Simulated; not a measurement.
# SrGa4, PBE: a self-consistent calculation at fixed positions

Program: an electronic-structure code (development build), plane waves with its own PAW datasets. The cell is strained, with displaced atoms. It was generated, and needn't be a real material.

## Input

Lengths are in Å, energies in eV and positions fractional. Keys for the starting density, mixing and convergence are left out.

```yaml
crystal:
  lattice:
    - [0.067856, 4.407235, 0.009176]
    - [4.484441, 0.067856, 0.03309]
    - [2.236091, 2.226437, -5.262534]
  atoms:
    - { symbol: Sr, position: [0.966867, 0.022458, 0.003039] }
    - { symbol: Ga, position: [0.342162, 0.347691, 0.224831] }
    - { symbol: Ga, position: [0.645199, 0.590659, 0.745782] }
    - { symbol: Ga, position: [0.719585, 0.184006, 0.502873] }
    - { symbol: Ga, position: [0.301286, 0.842262, 0.462999] }
kpoints:
  mp_grid: { grid: [5, 4, 4], shift: [0.0, 0.0, 0.5] }
magnetization:
  spin_polarized: false
scf:
  occupations: { method: methfessel_paxton, width: 0.0181 }
  lower_state_search: "off"
hamiltonian:
  pseudopotentials: { kind: paw }
  xc: pbe
basis:
  ecutwfc: 420
```

## Result

- Free energy: -18677.3107 eV per cell, -3735.4621 eV per atom (its zero depends on the PAW datasets)
- Energy extrapolated to zero smearing: -18677.3107 eV per cell
- Valence electrons: 62
- k-points at the start of the run: 40
- Spin: not polarised

Electrons near each atom are the smooth valence density's integral over a sphere (radii in Å: Sr 1.40, Ga 1.40). The spheres may overlap, only waves up to 11 Å⁻¹ are summed, and the values aren't ionic charges.

| Atom | Electrons |
|---|---|
| Sr 1 | 8.09 |
| Ga 2 | 12.32 |
| Ga 3 | 12.13 |
| Ga 4 | 12.17 |
| Ga 5 | 12.27 |

Long-wave Fourier components of the smooth valence density, as its integral over the cell times exp(-iG·r), in electrons:

| h k l | d, Å | Re | Im |
|---|---|---|---|
| 0 0 1 | 5.283 | -13.5 | -2.42 |
| 0 1 0 | 4.149 | 1.30 | -4.67 |
| 0 1 1 | 4.105 | -16.3 | -5.58 |
| 1 0 0 | 4.072 | -11.4 | 1.15 |
| 1 0 1 | 4.061 | -8.85 | -1.04 |
| 1 1 1 | 3.191 | 7.10 | 6.76 |
| 1 -1 0 | 3.095 | 4.38 | -1.47 |
| 0 1 -1 | 2.790 | 5.36 | 2.58 |
| 1 0 -1 | 2.756 | 23.8 | -0.89 |
| 0 1 2 | 2.750 | 18.2 | 3.83 |
| 1 1 0 | 2.748 | 14.1 | -2.17 |
| 1 0 2 | 2.746 | 11.8 | 2.47 |
| 1 1 2 | 2.716 | 23.3 | 3.03 |
| 1 -1 1 | 2.679 | 23.8 | 2.98 |

This state isn't known to be the ground state.
